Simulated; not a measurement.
# Ir4As4S4, r2SCAN: a self-consistent calculation at fixed positions

Program: an electronic-structure code (development build), plane waves with its own PAW datasets. The cell is a known structure type with other elements put in, then strained and with its atoms displaced. It was generated, and needn't be a real material.

## Input

Lengths are in Å, energies in eV and positions fractional. Keys for the starting density, mixing and convergence are left out.

```yaml
crystal:
  lattice:
    - [5.792683, -0.000376, 0.087292]
    - [-0.000376, 5.824302, 0.007536]
    - [0.086902, 0.007509, 5.938231]
  atoms:
    - { symbol: Ir, position: [0.013154, 0.256129, 0.983157], spin: 1.0 }
    - { symbol: Ir, position: [0.976472, 0.750068, 0.525064], spin: 1.0 }
    - { symbol: Ir, position: [0.461385, 0.251524, 0.489978], spin: 1.0 }
    - { symbol: Ir, position: [0.494191, 0.714918, 0.99307], spin: 1.0 }
    - { symbol: As, position: [0.399826, 0.631356, 0.415964], spin: 0.0 }
    - { symbol: As, position: [0.606877, 0.346756, 0.881096], spin: 0.0 }
    - { symbol: As, position: [0.10076, 0.66014, 0.879182], spin: 0.0 }
    - { symbol: As, position: [0.899225, 0.340338, 0.353814], spin: 0.0 }
    - { symbol: S, position: [0.624355, 0.865229, 0.615372], spin: 0.0 }
    - { symbol: S, position: [0.388392, 0.124268, 0.115047], spin: 0.0 }
    - { symbol: S, position: [0.872759, 0.867238, 0.107658], spin: 0.0 }
    - { symbol: S, position: [0.14408, 0.122376, 0.63147], spin: 0.0 }
kpoints:
  mp_grid: { grid: [3, 3, 3], shift: [0.0, 0.5, 0.0] }
magnetization:
  spin_polarized: true
scf:
  occupations: { method: fermi_dirac }
hamiltonian:
  pseudopotentials: { kind: paw }
  xc: r2scan
basis:
  ecutwfc: 500
```

## Result

- Free energy: -70881.3412 eV per cell, -5906.7784 eV per atom (its zero depends on the PAW datasets)
- Energy extrapolated to zero smearing: -70881.3362 eV per cell
- Valence electrons: 152
- k-points at the start of the run: 14
- Spin: collinear, with every site's spin moment under 0.01 μB

Electrons near each atom are the smooth valence density's integral over a sphere (radii in Å: Ir 1.40, As 1.40, S 1.32). The spheres may overlap, only waves up to 11 Å⁻¹ are summed, and the values aren't ionic charges.

| Atom | Electrons |
|---|---|
| Ir 1 | 16.28 |
| Ir 2 | 16.28 |
| Ir 3 | 16.43 |
| Ir 4 | 16.17 |
| As 5 | 14.45 |
| As 6 | 14.44 |
| As 7 | 14.61 |
| As 8 | 14.18 |
| S 9 | 5.69 |
| S 10 | 5.54 |
| S 11 | 5.49 |
| S 12 | 5.78 |

Long-wave Fourier components of the smooth valence density, as its integral over the cell times exp(-iG·r), in electrons:

| h k l | d, Å | Re | Im |
|---|---|---|---|
| 0 0 1 | 5.936 | 0.45 | 5.01 |
| 0 1 0 | 5.824 | -21.6 | -1.02 |
| 1 0 0 | 5.791 | -0.21 | -2.71 |
| 1 0 1 | 4.208 | 4.72 | 3.38 |
| 0 1 1 | 4.163 | -7.40 | -1.31 |
| 0 1 -1 | 4.152 | 4.15 | -1.84 |
| 1 -1 0 | 4.107 | -6.15 | -0.36 |
| 1 1 0 | 4.106 | 13.3 | 1.23 |
| 1 0 -1 | 4.085 | 0.69 | 0.83 |
| 1 1 1 | 3.414 | -9.77 | -18.9 |
| 1 -1 1 | 3.408 | 9.48 | 17.7 |
| 1 -1 -1 | 3.347 | -18.6 | 15.8 |
| 1 1 -1 | 3.341 | 18.2 | -21.2 |
| 0 0 2 | 2.968 | 43.3 | 29.1 |

This state isn't known to be the ground state.
